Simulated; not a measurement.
# BaCuP2O6, PBE0: a self-consistent calculation at fixed positions

Program: an electronic-structure code (development build), plane waves with its own PAW datasets. The cell is a known structure type with other elements put in, then strained and with its atoms displaced. It was generated, and needn't be a real material.

## Input

Lengths are in Å, energies in eV and positions fractional. Keys for the starting density, mixing and convergence are left out.

```yaml
crystal:
  lattice:
    - [5.306311, -0.009485, -0.086535]
    - [-2.66137, 4.703592, 0.087956]
    - [-0.090846, -3.075124, 5.705844]
  atoms:
    - { symbol: Ba, position: [0.002671, 0.009039, 0.99883] }
    - { symbol: Cu, position: [0.499845, 0.99666, 0.50422] }
    - { symbol: P, position: [0.234722, 0.476411, 0.715217] }
    - { symbol: P, position: [0.764694, 0.530008, 0.284591] }
    - { symbol: O, position: [0.381797, 0.325009, 0.728095] }
    - { symbol: O, position: [0.381299, 0.76611, 0.719566] }
    - { symbol: O, position: [0.951941, 0.350959, 0.733799] }
    - { symbol: O, position: [0.612268, 0.671977, 0.273653] }
    - { symbol: O, position: [0.043003, 0.653112, 0.271256] }
    - { symbol: O, position: [0.616919, 0.227259, 0.272246] }
kpoints:
  mp_grid: { grid: [2, 3, 2], shift: [0, 0, 0] }
magnetization:
  spin_polarized: false
scf:
  occupations: { method: fermi_dirac }
hamiltonian:
  pseudopotentials: { kind: paw }
  xc: pbe0
basis:
  ecutwfc: 420
```

## Result

The hybrid ran on the mesh above. Its free energy and density were then corrected to a 4×4×3 mesh, by adding the change that a PBE run showed between the two meshes.

- Free energy: -17491.4689 eV per cell, -1749.1469 eV per atom (its zero depends on the PAW datasets)
- Valence electrons: 75
- k-points at the start of the run: 8
- Spin: not polarised

Electrons near each atom are the smooth valence density's integral over a sphere (radii in Å: Ba 1.40, Cu 1.40, P 1.39, O 0.95). The spheres may overlap, only waves up to 11 Å⁻¹ are summed, and the values aren't ionic charges.

| Atom | Electrons |
|---|---|
| Ba 1 | 7.28 |
| Cu 2 | 18.49 |
| P 3 | 11.41 |
| P 4 | 11.51 |
| O 5 | 6.04 |
| O 6 | 6.12 |
| O 7 | 6.13 |
| O 8 | 6.07 |
| O 9 | 6.18 |
| O 10 | 6.05 |

Long-wave Fourier components of the smooth valence density, as its integral over the cell times exp(-iG·r), in electrons:

| h k l | d, Å | Re | Im |
|---|---|---|---|
| 0 0 1 | 5.732 | -16.9 | 0.48 |
| 1 -1 0 | 4.510 | -17.1 | 0.54 |
| 0 1 -1 | 4.510 | -17.0 | -1.37 |
| 1 0 0 | 4.434 | -16.1 | -0.14 |
| 0 1 0 | 4.157 | 6.85 | 0.18 |
| 1 0 -1 | 4.098 | 6.77 | 0.34 |
| 1 -1 1 | 4.010 | 7.88 | -0.72 |
| 1 -1 -1 | 3.211 | 31.7 | 0.22 |
| 0 1 -2 | 3.142 | 31.4 | 1.16 |
| 1 0 1 | 3.115 | 32.5 | -0.09 |
| 0 0 2 | 2.866 | -10.7 | -0.78 |
| 0 1 1 | 2.801 | -3.14 | -0.68 |
| 1 0 -2 | 2.783 | -3.30 | -1.42 |
| 1 -1 2 | 2.711 | -3.15 | 1.49 |

This state isn't known to be the ground state.
